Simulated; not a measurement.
# Fe2Cl2O2, PBEsol: a self-consistent calculation at fixed positions

Program: an electronic-structure code (development build), plane waves with its own PAW datasets. The cell matches entry 1010645 of the Crystallography Open Database, at 1.001 times its volume per atom.

## Input

Lengths are in Å, energies in eV and positions fractional. Keys for the starting density, mixing and convergence are left out.

```yaml
crystal:
  lattice:
    - [3.7516683, 0.0, 0.0]
    - [0.0, 7.65340334, 0.0]
    - [0.0, 0.0, 3.30146811]
  atoms:
    - { symbol: Fe, position: [0.0, 0.097, 0.5] }
    - { symbol: Fe, position: [0.5, 0.903, 0.0] }
    - { symbol: Cl, position: [0.0, 0.305, 0.0] }
    - { symbol: Cl, position: [0.5, 0.695, 0.5] }
    - { symbol: O, position: [0.0, 0.917, 0.0] }
    - { symbol: O, position: [0.5, 0.083, 0.5] }
kpoints:
  mp_grid: { grid: [5, 3, 5], shift: [0.5, 0.0, 0.5] }
magnetization:
  spin_polarized: false
scf:
  occupations: { method: fermi_dirac }
  lower_state_search: "off"
hamiltonian:
  pseudopotentials: { kind: paw }
  xc: pbesol
basis:
  ecutwfc: 420
```

## Result

- Free energy: -12140.5650 eV per cell, -2023.4275 eV per atom (its zero depends on the PAW datasets)
- Energy extrapolated to zero smearing: -12140.4296 eV per cell
- Valence electrons: 58
- k-points at the start of the run: 18
- Spin: not polarised

Electrons near each atom are the smooth valence density's integral over a sphere (radii in Å: Fe 1.40, Cl 1.28, O 0.95). The spheres may overlap, only waves up to 11 Å⁻¹ are summed, and the values aren't ionic charges.

| Atom | Electrons |
|---|---|
| Fe 1 | 16.27 |
| Fe 2 | 16.27 |
| Cl 3 | 6.19 |
| Cl 4 | 6.19 |
| O 5 | 5.62 |
| O 6 | 5.62 |

Long-wave Fourier components of the smooth valence density, as its integral over the cell times exp(-iG·r), in electrons:

| h k l | d, Å | Re | Im |
|---|---|---|---|
| 0 1 0 | 7.653 | 30.2 | 0.00 |
| 0 2 0 | 3.827 | 6.60 | 0.00 |
| 1 1 0 | 3.369 | 0.00 | -16.5 |
| 1 -1 0 | 3.369 | 0.00 | 16.5 |
| 0 1 1 | 3.031 | 0.00 | 10.8 |
| 0 1 -1 | 3.031 | 0.00 | 10.8 |
| 1 2 0 | 2.679 | 0.00 | -9.39 |
| 1 -2 0 | 2.679 | 0.00 | 9.39 |
| 0 3 0 | 2.551 | -0.71 | 0.00 |
| 0 2 1 | 2.500 | 0.00 | 28.7 |
| 0 2 -1 | 2.500 | 0.00 | 28.7 |
| 1 0 1 | 2.478 | -7.57 | 0.00 |
| 1 0 -1 | 2.478 | -7.57 | 0.00 |
| 1 1 1 | 2.358 | -11.1 | 0.00 |

This state isn't known to be the ground state.
